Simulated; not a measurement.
# Se4Na4K4, r2SCAN: a self-consistent calculation at fixed positions

Program: an electronic-structure code (development build), plane waves with its own PAW datasets. The cell is strained, with displaced atoms. It was generated, and needn't be a real material.

## Input

Lengths are in Å, energies in eV and positions fractional. Keys for the starting density, mixing and convergence are left out.

```yaml
crystal:
  lattice:
    - [8.029296, 0.26442, 0.056672]
    - [0.15797, 4.642257, -0.1235]
    - [0.060805, -0.221797, 8.598652]
  atoms:
    - { symbol: Se, position: [0.244159, 0.242009, 0.401769] }
    - { symbol: Se, position: [0.273839, 0.771939, 0.906593] }
    - { symbol: Se, position: [0.716827, 0.245556, 0.103266] }
    - { symbol: Se, position: [0.793247, 0.755357, 0.611911] }
    - { symbol: Na, position: [0.356464, 0.242355, 0.06116] }
    - { symbol: Na, position: [0.148427, 0.744295, 0.569845] }
    - { symbol: Na, position: [0.869248, 0.265547, 0.428776] }
    - { symbol: Na, position: [0.624608, 0.762239, 0.921898] }
    - { symbol: K, position: [0.482407, 0.274504, 0.695886] }
    - { symbol: K, position: [0.011729, 0.735592, 0.175281] }
    - { symbol: K, position: [0.987374, 0.247975, 0.814183] }
    - { symbol: K, position: [0.520986, 0.720883, 0.338454] }
kpoints:
  mp_grid: { grid: [3, 4, 2], shift: [0.0, 0.0, 0.5] }
magnetization:
  spin_polarized: false
scf:
  occupations: { method: fermi_dirac }
  lower_state_search: "off"
hamiltonian:
  pseudopotentials: { kind: paw }
  xc: r2scan
basis:
  ecutwfc: 500
```

## Result

- Free energy: -34052.1110 eV per cell, -2837.6759 eV per atom (its zero depends on the PAW datasets)
- Energy extrapolated to zero smearing: -34052.1110 eV per cell
- Valence electrons: 136
- k-points at the start of the run: 12
- Spin: not polarised

Electrons near each atom are the smooth valence density's integral over a sphere (radii in Å: Se 1.40, Na 1.40, K 1.40). The spheres may overlap, only waves up to 11 Å⁻¹ are summed, and the values aren't ionic charges.

| Atom | Electrons |
|---|---|
| Se 1 | 15.07 |
| Se 2 | 15.12 |
| Se 3 | 15.06 |
| Se 4 | 15.09 |
| Na 5 | 8.36 |
| Na 6 | 8.33 |
| Na 7 | 8.30 |
| Na 8 | 8.32 |
| K 9 | 7.86 |
| K 10 | 7.84 |
| K 11 | 7.86 |
| K 12 | 7.87 |

Long-wave Fourier components of the smooth valence density, as the integral over the cell of the density times exp(-iG·r), in electrons:

| h k l | d, Å | Re | Im |
|---|---|---|---|
| 0 0 1 | 8.589 | 0.68 | 1.99 |
| 1 0 0 | 8.015 | -1.15 | -1.74 |
| 1 0 1 | 5.910 | -14.1 | 1.24 |
| 1 0 -1 | 5.811 | -13.9 | -1.25 |
| 0 1 0 | 4.630 | 0.59 | -0.14 |
| 0 0 2 | 4.294 | 18.1 | 1.19 |
| 0 1 -1 | 4.169 | 24.5 | -1.85 |
| 1 1 0 | 4.131 | -0.12 | 0.70 |
| 2 0 0 | 4.007 | -28.1 | 4.23 |
| 0 1 1 | 3.988 | -17.6 | 1.47 |
| 1 -1 0 | 3.897 | 0.35 | -4.27 |
| 1 0 2 | 3.812 | 27.4 | -10.1 |
| 1 1 -1 | 3.781 | 19.1 | 0.12 |
| 1 0 -2 | 3.759 | -29.9 | -0.35 |

This state isn't known to be the ground state.
